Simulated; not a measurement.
# F6VCs2, a composed functional: a self-consistent calculation at fixed positions

Program: an electronic-structure code (development build), plane waves with its own PAW datasets. The cell is a known structure type with other elements put in, at an estimated volume. It was generated, and needn't be a real material.

## Input

Lengths are in Å, energies in eV and positions fractional. Keys for the starting density, mixing and convergence are left out.

```yaml
crystal:
  lattice:
    - [0.0, 4.592764, 4.592764]
    - [4.592764, 0.0, 4.592764]
    - [4.592764, 4.592764, 0.0]
  atoms:
    - { symbol: F, position: [0.808, 0.192, 0.192] }
    - { symbol: F, position: [0.192, 0.808, 0.192] }
    - { symbol: F, position: [0.192, 0.808, 0.808] }
    - { symbol: F, position: [0.808, 0.192, 0.808] }
    - { symbol: F, position: [0.192, 0.192, 0.808] }
    - { symbol: F, position: [0.808, 0.808, 0.192] }
    - { symbol: V, position: [0.0, 0.0, 0.0] }
    - { symbol: Cs, position: [0.25, 0.25, 0.25] }
    - { symbol: Cs, position: [0.75, 0.75, 0.75] }
kpoints:
  mp_grid: { grid: [4, 4, 4], shift: [0.0, 0.0, 0.0] }
magnetization:
  spin_polarized: false
scf:
  occupations: { method: tetrahedron }
  lower_state_search: "off"
hamiltonian:
  pseudopotentials: { kind: paw }
  xc: { exchange: slater, correlation: pbe }
basis:
  ecutwfc: 420
```

## Result

- Free energy: -18434.9235 eV per cell, -2048.3248 eV per atom (its zero depends on the PAW datasets)
- Valence electrons: 73
- k-points at the start of the run: 8
- Spin: not polarised

Electrons near each atom are the smooth valence density's integral over a sphere (radii in Å: F 0.96, V 1.40, Cs 1.40). The spheres may overlap, only waves up to 11 Å⁻¹ are summed, and the values aren't ionic charges.

| Atom | Electrons |
|---|---|
| F 1 | 6.71 |
| F 2 | 6.71 |
| F 3 | 6.71 |
| F 4 | 6.71 |
| F 5 | 6.71 |
| F 6 | 6.71 |
| V 7 | 15.44 |
| Cs 8 | 6.65 |
| Cs 9 | 6.65 |

Long-wave Fourier components of the smooth valence density, as the integral over the cell of the density times exp(-iG·r), in electrons:

| h k l | d, Å | Re | Im |
|---|---|---|---|
| 0 0 1 | 5.303 | 24.7 | 0.00 |
| 0 1 0 | 5.303 | 24.7 | 0.00 |
| 1 0 0 | 5.303 | 24.7 | 0.00 |
| 1 1 1 | 5.303 | 24.7 | 0.00 |
| 0 1 1 | 4.593 | 15.5 | 0.00 |
| 1 0 1 | 4.593 | 15.5 | 0.00 |
| 1 1 0 | 4.593 | 15.5 | 0.00 |
| 1 2 1 | 3.248 | 9.91 | 0.00 |
| 2 1 1 | 3.248 | 9.91 | 0.00 |
| 0 1 -1 | 3.248 | 9.91 | 0.00 |
| 1 0 -1 | 3.248 | 9.91 | 0.00 |
| 1 1 2 | 3.248 | 9.91 | 0.00 |
| 1 -1 0 | 3.248 | 9.91 | 0.00 |
| 0 1 2 | 2.769 | 5.82 | 0.00 |

This state isn't known to be the ground state.
